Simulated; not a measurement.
# AsC6O6, r2SCAN: a self-consistent calculation at fixed positions

Program: an electronic-structure code (development build), plane waves with its own PAW datasets. The system is an isolated atom, molecule or cluster in a periodic box.

## Input

Lengths are in Å, energies in eV and positions fractional. Keys for the starting density, mixing and convergence are left out.

```yaml
crystal:
  lattice:
    - [14.223063, 0.0, 0.0]
    - [0.0, 14.223063, 0.0]
    - [0.0, 0.0, 14.223063]
  atoms:
    - { symbol: As, position: [0.5, 0.5, 0.5] }
    - { symbol: C, position: [0.623786942, 0.5, 0.5] }
    - { symbol: O, position: [0.704641539, 0.5, 0.5] }
    - { symbol: C, position: [0.5, 0.623786942, 0.5] }
    - { symbol: O, position: [0.5, 0.704641539, 0.5] }
    - { symbol: C, position: [0.376213058, 0.5, 0.5] }
    - { symbol: O, position: [0.295358461, 0.5, 0.5] }
    - { symbol: C, position: [0.5, 0.376213058, 0.5] }
    - { symbol: O, position: [0.5, 0.295358461, 0.5] }
    - { symbol: C, position: [0.5, 0.5, 0.623786942] }
    - { symbol: O, position: [0.5, 0.5, 0.704641539] }
    - { symbol: C, position: [0.5, 0.5, 0.376213058] }
    - { symbol: O, position: [0.5, 0.5, 0.295358461] }
kpoints:
  mp_grid: { grid: [1, 1, 1], shift: [0.0, 0.0, 0.0] }
magnetization:
  spin_polarized: true
scf:
  occupations: { method: fermi_dirac, width: 0.01 }
hamiltonian:
  pseudopotentials: { kind: paw }
  xc: r2scan
basis:
  ecutwfc: 500
```

## Result

- Free energy: -9763.9176 eV per cell, -751.0706 eV per atom (its zero depends on the PAW datasets)
- Energy extrapolated to zero smearing: -9763.9176 eV per cell
- Valence electrons: 75
- k-points at the start of the run: 1 (the crystal's symmetry wasn't imposed)
- Spin: collinear
- Total spin moment of the cell: about 1.0 μB

Electrons near each atom are the smooth valence density's integral over a sphere (radii in Å: As 1.40, C 1.06, O 0.95). The spheres may overlap, only waves up to 11 Å⁻¹ are summed, and the values aren't ionic charges. The spin moments are the program's own, from other spheres that don't overlap.

| Atom | Electrons | Spin moment, μB |
|---|---|---|
| As 1 | 17.29 | 0.01 |
| C 2 | 5.09 | 0.01 |
| O 3 | 6.00 | 0.04 |
| C 4 | 5.09 | 0.01 |
| O 5 | 6.00 | 0.04 |
| C 6 | 5.09 | 0.01 |
| O 7 | 6.00 | 0.04 |
| C 8 | 5.09 | 0.01 |
| O 9 | 6.00 | 0.04 |
| C 10 | 5.09 | 0.01 |
| O 11 | 6.00 | 0.04 |
| C 12 | 5.09 | 0.01 |
| O 13 | 6.00 | 0.04 |

Long-wave Fourier components of the smooth valence density, as its integral over the cell times exp(-iG·r), in electrons:

| h k l | d, Å | Re | Im |
|---|---|---|---|
| 0 0 1 | 14.223 | -62.6 | 0.00 |
| 0 1 0 | 14.223 | -62.6 | 0.00 |
| 1 0 0 | 14.223 | -62.6 | 0.00 |
| 0 1 1 | 10.057 | 50.6 | 0.00 |
| 0 1 -1 | 10.057 | 50.7 | 0.00 |
| 1 0 1 | 10.057 | 50.7 | 0.00 |
| 1 0 -1 | 10.057 | 50.6 | 0.00 |
| 1 1 0 | 10.057 | 50.6 | 0.00 |
| 1 -1 0 | 10.057 | 50.7 | 0.00 |
| 1 1 1 | 8.212 | -39.1 | 0.00 |
| 1 1 -1 | 8.212 | -39.1 | 0.00 |
| 1 -1 1 | 8.212 | -39.1 | 0.00 |
| 1 -1 -1 | 8.212 | -39.1 | 0.00 |
| 0 0 2 | 7.112 | 41.1 | 0.00 |

This state isn't known to be the ground state.
